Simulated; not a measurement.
# P2Pt6Zr2, HSE06: a self-consistent calculation at fixed positions

Program: an electronic-structure code (development build), plane waves with its own PAW datasets. The cell is a known structure type with other elements put in, then strained and with its atoms displaced. It was generated, and needn't be a real material.

## Input

Lengths are in Å, energies in eV and positions fractional. Keys for the starting density, mixing and convergence are left out.

```yaml
crystal:
  lattice:
    - [2.85971, 4.976941, -0.013633]
    - [-2.888503, 4.993564, 0.001457]
    - [-0.014973, -0.006976, 5.700832]
  atoms:
    - { symbol: P, position: [0.335155, 0.338591, 0.510414] }
    - { symbol: P, position: [0.681268, 0.65756, 0.536245] }
    - { symbol: Pt, position: [0.533968, 0.462235, 0.248938] }
    - { symbol: Pt, position: [0.474279, 0.006864, 0.219483] }
    - { symbol: Pt, position: [0.001611, 0.486988, 0.204359] }
    - { symbol: Pt, position: [0.023105, 0.497866, 0.765807] }
    - { symbol: Pt, position: [0.518303, 0.998683, 0.769076] }
    - { symbol: Pt, position: [0.494805, 0.490467, 0.750942] }
    - { symbol: Zr, position: [0.990719, 0.003239, 0.000597] }
    - { symbol: Zr, position: [0.003051, 0.9959, 0.477075] }
kpoints:
  mp_grid: { grid: [2, 2, 2], shift: [0, 0, 0] }
magnetization:
  spin_polarized: false
scf:
  occupations: { method: gaussian, width: 0.0279 }
hamiltonian:
  pseudopotentials: { kind: paw }
  xc: hse06
basis:
  ecutwfc: 420
```

## Result

The hybrid ran on the mesh above. Its free energy and density were then corrected to a 4×4×3 mesh, by adding the change that a PBE run showed between the two meshes.

- Free energy: -85039.5636 eV per cell, -8503.9564 eV per atom (its zero depends on the PAW datasets)
- Valence electrons: 142
- k-points at the start of the run: 8
- Spin: not polarised

Electrons near each atom are the smooth valence density's integral over a sphere (radii in Å: P 1.39, Pt 1.40, Zr 1.40). The spheres may overlap, only waves up to 11 Å⁻¹ are summed, and the values aren't ionic charges.

| Atom | Electrons |
|---|---|
| P 1 | 6.59 |
| P 2 | 6.13 |
| Pt 3 | 17.32 |
| Pt 4 | 17.19 |
| Pt 5 | 17.23 |
| Pt 6 | 17.63 |
| Pt 7 | 17.46 |
| Pt 8 | 17.60 |
| Zr 9 | 9.92 |
| Zr 10 | 9.93 |

Long-wave Fourier components of the smooth valence density, as its integral over the cell times exp(-iG·r), in electrons:

| h k l | d, Å | Re | Im |
|---|---|---|---|
| 0 0 1 | 5.701 | 3.75 | 0.33 |
| 0 1 0 | 4.992 | -14.9 | -6.33 |
| 1 1 0 | 4.985 | -14.8 | 2.97 |
| 1 0 0 | 4.967 | -14.4 | 0.20 |
| 0 1 1 | 3.762 | -2.37 | -2.85 |
| 1 1 -1 | 3.757 | -0.17 | 1.92 |
| 1 0 -1 | 3.756 | 2.27 | 1.69 |
| 0 1 -1 | 3.749 | 5.86 | 1.51 |
| 1 1 1 | 3.748 | -12.2 | -2.22 |
| 1 0 1 | 3.734 | 4.17 | -1.54 |
| 1 2 0 | 2.884 | -6.26 | -3.58 |
| 1 -1 0 | 2.874 | -7.27 | -3.04 |
| 2 1 0 | 2.870 | -6.71 | 3.66 |
| 0 0 2 | 2.850 | -46.0 | -4.64 |

This state isn't known to be the ground state.
